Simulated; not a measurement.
# Sb2Ni2O2C2, PBE +U: a self-consistent calculation at fixed positions

Program: an electronic-structure code (development build), plane waves with its own PAW datasets. The cell is a known structure type with other elements put in, then strained and with its atoms displaced. It was generated, and needn't be a real material.

## Input

Lengths are in Å, energies in eV and positions fractional. Keys for the starting density, mixing and convergence are left out.

```yaml
crystal:
  lattice:
    - [3.717062, -0.02149, -0.046954]
    - [-0.02149, 3.797469, -0.007814]
    - [-0.093998, -0.015642, 7.570927]
  atoms:
    - { symbol: Sb, position: [0.263638, 0.262067, 0.145453] }
    - { symbol: Sb, position: [0.74009, 0.753598, 0.852924] }
    - { symbol: Ni, position: [0.775876, 0.241641, 0.494836] }
    - { symbol: Ni, position: [0.262625, 0.757839, 0.514955] }
    - { symbol: O, position: [0.774985, 0.256849, 0.021352] }
    - { symbol: O, position: [0.256475, 0.741536, 0.000736] }
    - { symbol: C, position: [0.240277, 0.263507, 0.621493] }
    - { symbol: C, position: [0.763441, 0.759437, 0.376369] }
kpoints:
  mp_grid: { grid: [5, 5, 3], shift: [0.0, 0.5, 0.5] }
magnetization:
  spin_polarized: true
scf:
  occupations: { method: fermi_dirac }
hamiltonian:
  pseudopotentials: { kind: paw }
  xc: pbe
  hubbard: { projectors: atomic, sites: [{ species: Ni, l: d, u_eff: 4.01 }] }
basis:
  ecutwfc: 420
```

## Result

- Free energy: -26274.3314 eV per cell, -3284.2914 eV per atom (its zero depends on the PAW datasets)
- Energy extrapolated to zero smearing: -26274.2899 eV per cell
- Valence electrons: 86
- k-points at the start of the run: 38
- Spin: collinear, with every site's spin moment under 0.01 μB

Electrons near each atom are the smooth valence density's integral over a sphere (radii in Å: Sb 1.40, Ni 1.38, O 0.95, C 1.06). The spheres may overlap, only waves up to 11 Å⁻¹ are summed, and the values aren't ionic charges.

| Atom | Electrons |
|---|---|
| Sb 1 | 13.15 |
| Sb 2 | 12.96 |
| Ni 3 | 18.00 |
| Ni 4 | 17.95 |
| O 5 | 5.77 |
| O 6 | 5.76 |
| C 7 | 3.48 |
| C 8 | 3.42 |

Long-wave Fourier components of the smooth valence density, as its integral over the cell times exp(-iG·r), in electrons:

| h k l | d, Å | Re | Im |
|---|---|---|---|
| 0 0 1 | 7.569 | -11.8 | 0.29 |
| 0 1 0 | 3.797 | 0.43 | 0.02 |
| 0 0 2 | 3.784 | 33.8 | -3.25 |
| 1 0 0 | 3.716 | 0.70 | -0.20 |
| 0 1 -1 | 3.400 | 11.9 | -0.50 |
| 0 1 1 | 3.388 | -16.3 | 0.61 |
| 1 0 -1 | 3.369 | 7.42 | 0.10 |
| 1 0 1 | 3.303 | -10.8 | -0.15 |
| 0 1 -2 | 2.686 | 18.1 | -1.24 |
| 1 0 -2 | 2.685 | 23.3 | -0.73 |
| 0 1 2 | 2.675 | -16.1 | 0.75 |
| 1 -1 0 | 2.671 | -13.7 | 4.84 |
| 1 1 0 | 2.641 | 13.9 | -2.52 |
| 1 0 2 | 2.619 | -19.1 | 0.11 |

This state isn't known to be the ground state.
